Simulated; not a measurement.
# RbIn3Ga2S8, a composed functional: a self-consistent calculation at fixed positions

Program: an electronic-structure code (development build), plane waves with its own PAW datasets. The cell is a slab in vacuum. It was generated, and needn't be a real material.

## Input

Lengths are in Å, energies in eV and positions fractional. Keys for the starting density, mixing and convergence are left out.

```yaml
crystal:
  lattice:
    - [7.698739, 0.0, 0.0]
    - [3.917206, 6.697556, 0.0]
    - [0.0, 0.0, 18.174836]
  atoms:
    - { symbol: Rb, position: [0.029691, 0.997287, 0.141326] }
    - { symbol: In, position: [0.472331, 0.548422, 0.307565] }
    - { symbol: In, position: [0.02411, 0.494933, 0.309936] }
    - { symbol: In, position: [0.470893, 0.042931, 0.309668] }
    - { symbol: Ga, position: [0.621578, 0.652552, 0.155557] }
    - { symbol: Ga, position: [0.288239, 0.35445, 0.103857] }
    - { symbol: S, position: [0.638796, 0.68269, 0.031821] }
    - { symbol: S, position: [0.323057, 0.353646, 0.229921] }
    - { symbol: S, position: [0.84061, 0.352201, 0.231031] }
    - { symbol: S, position: [0.867288, 0.816664, 0.225345] }
    - { symbol: S, position: [0.354741, 0.844405, 0.216075] }
    - { symbol: S, position: [0.182336, 0.620152, 0.055507] }
    - { symbol: S, position: [0.660319, 0.212035, 0.039399] }
    - { symbol: S, position: [0.160955, 0.181401, 0.029196] }
kpoints:
  mp_grid: { grid: [3, 3, 1], shift: [0.0, 0.0, 0.0] }
magnetization:
  spin_polarized: false
scf:
  occupations: { method: fermi_dirac, width: 0.0281 }
  lower_state_search: "off"
hamiltonian:
  pseudopotentials: { kind: paw }
  xc: { exchange: { pbe: 0.52, slater: 0.48 }, correlation: lda }
basis:
  ecutwfc: 420
```

## Result

- Free energy: -34608.2088 eV per cell, -2472.0149 eV per atom (its zero depends on the PAW datasets)
- Energy extrapolated to zero smearing: -34608.1815 eV per cell
- Valence electrons: 122
- k-points at the start of the run: 5
- Spin: not polarised

Electrons near each atom are the smooth valence density's integral over a sphere (radii in Å: Rb 1.40, In 1.40, Ga 1.40, S 1.32). The spheres may overlap, only waves up to 11 Å⁻¹ are summed, and the values aren't ionic charges.

| Atom | Electrons |
|---|---|
| Rb 1 | 7.66 |
| In 2 | 11.36 |
| In 3 | 11.40 |
| In 4 | 11.35 |
| Ga 5 | 12.14 |
| Ga 6 | 12.38 |
| S 7 | 4.95 |
| S 8 | 5.44 |
| S 9 | 5.24 |
| S 10 | 5.13 |
| S 11 | 5.50 |
| S 12 | 5.30 |
| S 13 | 4.85 |
| S 14 | 4.96 |

Long-wave Fourier components of the smooth valence density, as its integral over the cell times exp(-iG·r), in electrons:

| h k l | d, Å | Re | Im |
|---|---|---|---|
| 0 0 1 | 18.175 | 35.5 | -89.5 |
| 0 0 2 | 9.087 | -31.3 | -23.6 |
| 1 1 0 | 6.704 | -13.8 | -3.45 |
| 0 1 0 | 6.698 | -21.3 | -0.22 |
| 1 0 0 | 6.646 | -15.4 | -11.7 |
| 1 1 1 | 6.290 | -1.65 | 9.81 |
| 1 1 -1 | 6.290 | 5.58 | -12.1 |
| 0 1 1 | 6.284 | 0.25 | 13.9 |
| 0 1 -1 | 6.284 | -6.18 | -19.4 |
| 1 0 1 | 6.241 | -7.13 | 8.31 |
| 1 0 -1 | 6.241 | 7.65 | -16.8 |
| 0 0 3 | 6.058 | 13.2 | 3.05 |
| 1 1 2 | 5.395 | 2.85 | -1.18 |
| 1 1 -2 | 5.395 | 8.25 | 11.5 |

This state isn't known to be the ground state.
